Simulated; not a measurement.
# Ca4OSb2, RPBE: a self-consistent calculation at fixed positions

Program: an electronic-structure code (development build), plane waves with its own PAW datasets. The cell matches entry 7221475 of the Crystallography Open Database, at 1.022 times its volume per atom.

## Input

Lengths are in Å, energies in eV and positions fractional. Keys for the starting density, mixing and convergence are left out.

```yaml
crystal:
  lattice:
    - [0.0, 4.711083, 0.0]
    - [4.711083, 0.0, 0.0]
    - [2.355541, 2.355541, -8.230545]
  atoms:
    - { symbol: Ca, position: [0.5, 0.0, 0.0] }
    - { symbol: Ca, position: [0.0, 0.5, 0.0] }
    - { symbol: Ca, position: [0.3332, 0.3332, 0.3336] }
    - { symbol: Ca, position: [0.6668, 0.6668, 0.6664] }
    - { symbol: O, position: [0.5, 0.5, 0.0] }
    - { symbol: Sb, position: [0.1387, 0.1387, 0.7226] }
    - { symbol: Sb, position: [0.8613, 0.8613, 0.2774] }
kpoints:
  mp_grid: { grid: [4, 4, 3], shift: [0.0, 0.0, 0.5] }
magnetization:
  spin_polarized: false
scf:
  occupations: { method: fermi_dirac }
  lower_state_search: "off"
hamiltonian:
  pseudopotentials: { kind: paw }
  xc: rpbe
basis:
  ecutwfc: 420
```

## Result

- Free energy: -20849.0203 eV per cell, -2978.4315 eV per atom (its zero depends on the PAW datasets)
- Energy extrapolated to zero smearing: -20849.0199 eV per cell
- Valence electrons: 76
- k-points at the start of the run: 17
- Spin: not polarised

Electrons near each atom are the smooth valence density's integral over a sphere (radii in Å: Ca 1.40, O 0.95, Sb 1.40). The spheres may overlap, only waves up to 11 Å⁻¹ are summed, and the values aren't ionic charges.

| Atom | Electrons |
|---|---|
| Ca 1 | 8.55 |
| Ca 2 | 8.55 |
| Ca 3 | 8.35 |
| Ca 4 | 8.35 |
| O 5 | 5.64 |
| Sb 6 | 13.24 |
| Sb 7 | 13.24 |

Long-wave Fourier components of the smooth valence density, as its integral over the cell times exp(-iG·r), in electrons:

| h k l | d, Å | Re | Im |
|---|---|---|---|
| 0 0 1 | 8.230 | 10.1 | 0.00 |
| 0 1 0 | 4.529 | 2.42 | 0.00 |
| 0 1 1 | 4.529 | 2.42 | 0.00 |
| 1 0 0 | 4.529 | 2.42 | 0.00 |
| 1 0 1 | 4.529 | 2.42 | 0.00 |
| 0 0 2 | 4.115 | -8.68 | 0.00 |
| 0 1 2 | 3.574 | -10.0 | 0.00 |
| 0 1 -1 | 3.574 | -10.0 | 0.00 |
| 1 0 2 | 3.574 | -10.0 | 0.00 |
| 1 0 -1 | 3.574 | -10.0 | 0.00 |
| 1 -1 0 | 3.331 | 24.2 | 0.00 |
| 1 1 1 | 3.331 | 24.2 | 0.00 |
| 1 1 0 | 3.088 | -15.7 | 0.00 |
| 1 1 2 | 3.088 | -15.7 | 0.00 |

This state isn't known to be the ground state.
